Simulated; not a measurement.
# GdCuSi3, PBE +U: a self-consistent calculation at fixed positions

Program: an electronic-structure code (development build), plane waves with its own PAW datasets. The cell is a known structure type with other elements put in, at an estimated volume. It was generated, and needn't be a real material.

## Input

Lengths are in Å, energies in eV and positions fractional. Keys for the starting density, mixing and convergence are left out.

```yaml
crystal:
  lattice:
    - [0.0, 4.04815225, 0.0]
    - [4.04815225, 0.0, 0.0]
    - [2.02407562, 2.02407562, -5.17576751]
  atoms:
    - { symbol: Gd, position: [0.11609, 0.11609, 0.76782] }
    - { symbol: Cu, position: [0.5141, 0.5141, 0.9718] }
    - { symbol: Si, position: [0.86627, 0.36627, 0.26746] }
    - { symbol: Si, position: [0.36627, 0.86627, 0.26746] }
    - { symbol: Si, position: [0.7359, 0.7359, 0.5282] }
kpoints:
  mp_grid: { grid: [5, 5, 4], shift: [0.5, 0.5, 0.0] }
magnetization:
  spin_polarized: true
scf:
  occupations: { method: gaussian, width: 0.1291 }
hamiltonian:
  pseudopotentials: { kind: paw }
  xc: pbe
  hubbard:
    projectors: atomic
    sites:
      - { species: Cu, l: d, u_eff: 2.88 }
      - { species: Gd, l: f, u_eff: 6.03 }
basis:
  ecutwfc: 420
```

## Result

- Free energy: -17865.7098 eV per cell, -3573.1420 eV per atom (its zero depends on the PAW datasets)
- Energy extrapolated to zero smearing: -17865.7001 eV per cell
- Valence electrons: 49
- k-points at the start of the run: 33
- Spin: collinear
- Total spin moment of the cell: about 7.4 μB

Electrons near each atom are the smooth valence density's integral over a sphere (radii in Å: Gd 1.40, Cu 1.40, Si 1.40). The spheres may overlap, only waves up to 11 Å⁻¹ are summed, and the values aren't ionic charges. The spin moments are the program's own, from other spheres that don't overlap.

| Atom | Electrons | Spin moment, μB |
|---|---|---|
| Gd 1 | 15.68 | 7.14 |
| Cu 2 | 18.88 | 0.01 |
| Si 3 | 3.44 | -0.01 |
| Si 4 | 3.44 | -0.01 |
| Si 5 | 3.73 | 0.01 |

Long-wave Fourier components of the smooth valence density, as its integral over the cell times exp(-iG·r), in electrons:

| h k l | d, Å | Re | Im |
|---|---|---|---|
| 0 0 1 | 5.176 | 15.4 | 12.6 |
| 0 1 1 | 3.770 | -6.86 | 4.96 |
| 0 1 0 | 3.770 | -6.86 | -4.96 |
| 1 0 0 | 3.770 | -6.86 | -4.96 |
| 1 0 1 | 3.770 | -6.86 | 4.96 |
| 1 -1 0 | 2.862 | 23.2 | 0.00 |
| 1 1 1 | 2.862 | 23.2 | 0.00 |
| 0 1 2 | 2.626 | -18.3 | 4.49 |
| 0 1 -1 | 2.626 | -18.3 | -4.49 |
| 1 0 -1 | 2.626 | -18.3 | -4.49 |
| 1 0 2 | 2.626 | -18.3 | 4.49 |
| 0 0 2 | 2.588 | 3.40 | 6.83 |
| 1 1 0 | 2.505 | 13.6 | -12.1 |
| 1 1 2 | 2.505 | 13.6 | 12.1 |

This state isn't known to be the ground state.
